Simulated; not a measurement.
# Y4As4, a composed functional: a self-consistent calculation at fixed positions

Program: an electronic-structure code (development build), plane waves with its own PAW datasets. The cell is a known structure type with other elements put in, at an estimated volume, with no exact symmetry. It was generated, and needn't be a real material.

## Input

Lengths are in Å, energies in eV and positions fractional. Keys for the starting density, mixing and convergence are left out.

```yaml
crystal:
  lattice:
    - [2.07891235, 3.60145351, -0.00026173]
    - [-2.07960994, 3.60185617, -0.00016408]
    - [-0.00033018, -0.00083048, 14.06295357]
  atoms:
    - { symbol: "Y", position: [0.33067, 0.286806, 0.128752] }
    - { symbol: "Y", position: [0.671414, 0.704685, 0.613678] }
    - { symbol: "Y", position: [0.307966, 0.37529, 0.383429] }
    - { symbol: "Y", position: [0.657242, 0.651278, 0.888631] }
    - { symbol: As, position: [0.029181, 0.022289, 0.993883] }
    - { symbol: As, position: [0.991632, 0.977181, 0.49717] }
    - { symbol: As, position: [0.651606, 0.662606, 0.253585] }
    - { symbol: As, position: [0.378699, 0.291851, 0.74457] }
kpoints:
  mp_grid: { grid: [5, 5, 2], shift: [0.0, 0.0, 0.0] }
magnetization:
  spin_polarized: false
scf:
  occupations: { method: fermi_dirac }
  lower_state_search: "off"
hamiltonian:
  pseudopotentials: { kind: paw }
  xc:
    exchange: { pbe: { weight: 1.0, kappa: 0.93, mu: 0.2792 } }
    correlation: lda
basis:
  ecutwfc: 420
```

## Result

- Free energy: -35431.3202 eV per cell, -4428.9150 eV per atom (its zero depends on the PAW datasets)
- Energy extrapolated to zero smearing: -35431.3023 eV per cell
- Valence electrons: 104
- k-points at the start of the run: 26
- Spin: not polarised

Electrons near each atom are the smooth valence density's integral over a sphere (radii in Å: Y 1.40, As 1.40). The spheres may overlap, only waves up to 11 Å⁻¹ are summed, and the values aren't ionic charges.

| Atom | Electrons |
|---|---|
| Y 1 | 8.81 |
| Y 2 | 8.86 |
| Y 3 | 8.86 |
| Y 4 | 8.86 |
| As 5 | 14.39 |
| As 6 | 14.41 |
| As 7 | 14.27 |
| As 8 | 14.17 |

Long-wave Fourier components of the smooth valence density, as its integral over the cell times exp(-iG·r), in electrons:

| h k l | d, Å | Re | Im |
|---|---|---|---|
| 0 0 1 | 14.063 | -1.31 | -0.66 |
| 0 0 2 | 7.032 | 3.33 | 1.16 |
| 0 0 3 | 4.688 | 1.11 | 2.65 |
| 0 1 0 | 3.602 | 2.32 | -0.62 |
| 1 1 0 | 3.602 | -1.95 | -2.22 |
| 1 0 0 | 3.601 | -4.04 | -0.65 |
| 0 0 4 | 3.516 | 20.9 | 5.29 |
| 0 1 -1 | 3.489 | -5.05 | -8.26 |
| 1 1 -1 | 3.489 | 6.92 | -8.29 |
| 0 1 1 | 3.489 | 7.18 | -0.89 |
| 1 1 1 | 3.489 | -6.41 | -8.43 |
| 1 0 -1 | 3.489 | -2.92 | -0.35 |
| 1 0 1 | 3.489 | 1.75 | -4.03 |
| 1 1 -2 | 3.206 | 27.6 | -7.13 |

This state isn't known to be the ground state.
